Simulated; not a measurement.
# Sn5Ag6Zn3, PBE: a self-consistent calculation at fixed positions

Program: an electronic-structure code (development build), plane waves with its own PAW datasets. The cell is a known structure type with other elements put in, at an estimated volume. It was generated, and needn't be a real material.

## Input

Lengths are in Å, energies in eV and positions fractional. Keys for the starting density, mixing and convergence are left out.

```yaml
crystal:
  lattice:
    - [-2.245182, 5.058217, 6.597697]
    - [4.490364, 0.0, 0.0]
    - [2.245182, 5.058217, -6.597697]
  atoms:
    - { symbol: Sn, position: [0.67812, 0.33069, 0.01674] }
    - { symbol: Sn, position: [0.98326, 0.33069, 0.32188] }
    - { symbol: Sn, position: [0.32188, 0.66931, 0.98326] }
    - { symbol: Sn, position: [0.01674, 0.66931, 0.67812] }
    - { symbol: Ag, position: [0.69303, 0.5, 0.69303] }
    - { symbol: Ag, position: [0.30697, 0.5, 0.30697] }
    - { symbol: Zn, position: [0.30821, 0.30821, 0.69179] }
    - { symbol: Zn, position: [0.69179, 0.69179, 0.30821] }
    - { symbol: Sn, position: [0.5, 0.0, 0.5] }
    - { symbol: Ag, position: [0.40492, 0.1217, 0.16152] }
    - { symbol: Ag, position: [0.83848, 0.1217, 0.59508] }
    - { symbol: Ag, position: [0.59508, 0.8783, 0.83848] }
    - { symbol: Ag, position: [0.16152, 0.8783, 0.40492] }
    - { symbol: Zn, position: [0.0, 0.0, 0.0] }
kpoints:
  mp_grid: { grid: [3, 4, 3], shift: [0.0, 0.0, 0.0] }
magnetization:
  spin_polarized: false
scf:
  occupations: { method: cold, width: 0.0623 }
  lower_state_search: "off"
hamiltonian:
  pseudopotentials: { kind: paw }
  xc: pbe
basis:
  ecutwfc: 420
```

## Result

- Free energy: -85617.9326 eV per cell, -6115.5666 eV per atom (its zero depends on the PAW datasets)
- Energy extrapolated to zero smearing: -85617.9332 eV per cell
- Valence electrons: 220
- k-points at the start of the run: 14
- Spin: not polarised

Electrons near each atom are the smooth valence density's integral over a sphere (radii in Å: Sn 1.40, Ag 1.40, Zn 1.40). The spheres may overlap, only waves up to 11 Å⁻¹ are summed, and the values aren't ionic charges.

| Atom | Electrons |
|---|---|
| Sn 1 | 12.26 |
| Sn 2 | 12.26 |
| Sn 3 | 12.26 |
| Sn 4 | 12.26 |
| Ag 5 | 18.21 |
| Ag 6 | 18.21 |
| Zn 7 | 10.87 |
| Zn 8 | 10.87 |
| Sn 9 | 12.31 |
| Ag 10 | 18.24 |
| Ag 11 | 18.24 |
| Ag 12 | 18.24 |
| Ag 13 | 18.24 |
| Zn 14 | 10.83 |

Long-wave Fourier components of the smooth valence density, as its integral over the cell times exp(-iG·r), in electrons:

| h k l | d, Å | Re | Im |
|---|---|---|---|
| 0 0 1 | 8.028 | -18.4 | 0.00 |
| 1 0 0 | 8.028 | -18.4 | 0.00 |
| 1 0 -1 | 6.598 | 18.4 | 0.00 |
| 1 0 1 | 5.058 | -56.9 | 0.00 |
| 0 1 0 | 4.251 | 6.65 | 0.00 |
| 1 -1 -1 | 4.251 | 6.64 | 0.00 |
| 0 1 1 | 4.104 | -6.30 | 0.00 |
| 1 -1 0 | 4.104 | -6.30 | 0.00 |
| 1 0 -2 | 4.034 | -8.59 | 0.00 |
| 2 0 -1 | 4.034 | -8.59 | 0.00 |
| 0 0 2 | 4.014 | -12.3 | 0.00 |
| 2 0 0 | 4.014 | -12.3 | 0.00 |
| 0 1 -1 | 3.485 | 6.82 | 0.00 |
| 1 1 0 | 3.485 | 6.82 | 0.00 |

This state isn't known to be the ground state.
